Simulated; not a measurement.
# H4Al4Sr2, r2SCAN: a self-consistent calculation at fixed positions

Program: an electronic-structure code (development build), plane waves with its own PAW datasets. The cell is a slab in vacuum. It was generated, and needn't be a real material.

## Input

Lengths are in Å, energies in eV and positions fractional. Keys for the starting density, mixing and convergence are left out.

```yaml
crystal:
  lattice:
    - [4.476633, 0.0, 0.0]
    - [2.321654, 6.062655, 0.0]
    - [0.0, 0.0, 22.36101377]
  atoms:
    - { symbol: H, position: [0.54643, 0.224497, 0.46490432] }
    - { symbol: H, position: [0.864811, 0.618946, 0.60613688] }
    - { symbol: H, position: [0.915708, 0.475602, 0.48934135] }
    - { symbol: H, position: [0.18771, 0.875061, 0.61987412] }
    - { symbol: Al, position: [0.319568, 0.562648, 0.38012588] }
    - { symbol: Al, position: [0.647981, 0.012948, 0.51680399] }
    - { symbol: Al, position: [0.856391, 0.705013, 0.44212091] }
    - { symbol: Al, position: [0.129658, 0.080995, 0.57514738] }
    - { symbol: Sr, position: [0.150928, 0.127163, 0.41568377] }
    - { symbol: Sr, position: [0.370473, 0.571652, 0.53933642] }
kpoints:
  mp_grid: { grid: [4, 3, 1], shift: [0.0, 0.5, 0.0] }
magnetization:
  spin_polarized: false
scf:
  occupations: { method: gaussian, width: 0.0667 }
  lower_state_search: "off"
hamiltonian:
  pseudopotentials: { kind: paw }
  xc: r2scan
efield:
  axis: 3
  dipole_correction: true
  amplitude: -0.015
basis:
  ecutwfc: 500
```

## Result

- Free energy: -9333.7791 eV per cell, -933.3779 eV per atom (its zero depends on the PAW datasets)
- Energy extrapolated to zero smearing: -9333.7762 eV per cell
- Valence electrons: 36
- k-points at the start of the run: 7
- Spin: not polarised

Electrons near each atom are the smooth valence density's integral over a sphere (radii in Å: H 0.66, Al 1.40, Sr 1.40). The spheres may overlap, only waves up to 11 Å⁻¹ are summed, and the values aren't ionic charges.

| Atom | Electrons |
|---|---|
| H 1 | 0.68 |
| H 2 | 0.56 |
| H 3 | 0.66 |
| H 4 | 0.68 |
| Al 5 | 1.86 |
| Al 6 | 2.26 |
| Al 7 | 2.24 |
| Al 8 | 2.04 |
| Sr 9 | 8.02 |
| Sr 10 | 8.02 |

Long-wave Fourier components of the smooth valence density, as its integral over the cell times exp(-iG·r), in electrons:

| h k l | d, Å | Re | Im |
|---|---|---|---|
| 0 0 1 | 22.361 | -31.8 | -2.90 |
| 0 0 2 | 11.181 | 21.2 | 3.97 |
| 0 0 3 | 7.454 | -9.00 | -2.77 |
| 0 1 0 | 6.063 | -1.20 | -0.18 |
| 0 1 1 | 5.851 | -1.83 | -1.76 |
| 0 1 -1 | 5.851 | 4.50 | 1.95 |
| 0 0 4 | 5.590 | -0.41 | 0.22 |
| 0 1 2 | 5.330 | 3.49 | 4.10 |
| 0 1 -2 | 5.330 | -7.20 | -3.67 |
| 0 1 3 | 4.703 | -3.11 | -6.53 |
| 0 1 -3 | 4.703 | 8.81 | 4.89 |
| 0 0 5 | 4.472 | 5.20 | 2.45 |
| 1 1 0 | 4.218 | 3.29 | -2.71 |
| 1 0 0 | 4.181 | 0.46 | -8.96 |

This state isn't known to be the ground state.
